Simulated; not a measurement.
# SrAu5, a composed functional: a self-consistent calculation at fixed positions

Program: an electronic-structure code (development build), plane waves with its own PAW datasets. The cell matches entry 1510572 of the Crystallography Open Database, at 1.040 times its volume per atom.

## Input

Lengths are in Å, energies in eV and positions fractional. Keys for the starting density, mixing and convergence are left out.

```yaml
crystal:
  lattice:
    - [2.850715, 4.937578, 0.0]
    - [-2.850715, 4.937578, 0.0]
    - [0.0, 0.0, 4.677057]
  atoms:
    - { symbol: Sr, position: [0.0, 0.0, 0.0] }
    - { symbol: Au, position: [0.3333, 0.3334, 0.0] }
    - { symbol: Au, position: [0.6666, 0.6667, 0.0] }
    - { symbol: Au, position: [0.5, 0.5, 0.5] }
    - { symbol: Au, position: [0.5, 0.0, 0.5] }
    - { symbol: Au, position: [0.0, 0.5, 0.5] }
kpoints:
  mp_grid: { grid: [4, 4, 4], shift: [0.0, 0.0, 0.0] }
magnetization:
  spin_polarized: false
scf:
  occupations: { method: fermi_dirac, width: 0.0391 }
  lower_state_search: "off"
hamiltonian:
  pseudopotentials: { kind: paw }
  xc:
    exchange: { pbe: { weight: 1.0, kappa: 0.937, mu: 0.2406 } }
    correlation: pbe
basis:
  ecutwfc: 420
```

## Result

- Free energy: -69498.4170 eV per cell, -11583.0695 eV per atom (its zero depends on the PAW datasets)
- Energy extrapolated to zero smearing: -69498.4097 eV per cell
- Valence electrons: 105
- k-points at the start of the run: 21
- Spin: not polarised

Electrons near each atom are the smooth valence density's integral over a sphere (radii in Å: Sr 1.40, Au 1.40). The spheres may overlap, only waves up to 11 Å⁻¹ are summed, and the values aren't ionic charges.

| Atom | Electrons |
|---|---|
| Sr 1 | 7.98 |
| Au 2 | 17.84 |
| Au 3 | 17.84 |
| Au 4 | 17.83 |
| Au 5 | 17.84 |
| Au 6 | 17.84 |

Long-wave Fourier components of the smooth valence density, as its integral over the cell times exp(-iG·r), in electrons:

| h k l | d, Å | Re | Im |
|---|---|---|---|
| 0 1 0 | 4.938 | -24.5 | 0.00 |
| 1 0 0 | 4.938 | -24.5 | 0.00 |
| 1 1 0 | 4.938 | -24.5 | 0.00 |
| 0 0 1 | 4.677 | -8.51 | 0.00 |
| 0 1 1 | 3.396 | 5.25 | 0.00 |
| 0 1 -1 | 3.396 | 5.25 | 0.00 |
| 1 0 1 | 3.396 | 5.25 | 0.00 |
| 1 0 -1 | 3.396 | 5.25 | 0.00 |
| 1 1 1 | 3.396 | 5.25 | 0.00 |
| 1 1 -1 | 3.396 | 5.25 | 0.00 |
| 1 -1 0 | 2.851 | 15.4 | 0.01 |
| 1 2 0 | 2.851 | 15.4 | -0.01 |
| 2 1 0 | 2.851 | 15.4 | 0.01 |
| 0 2 0 | 2.469 | 22.6 | 0.01 |

This state isn't known to be the ground state.
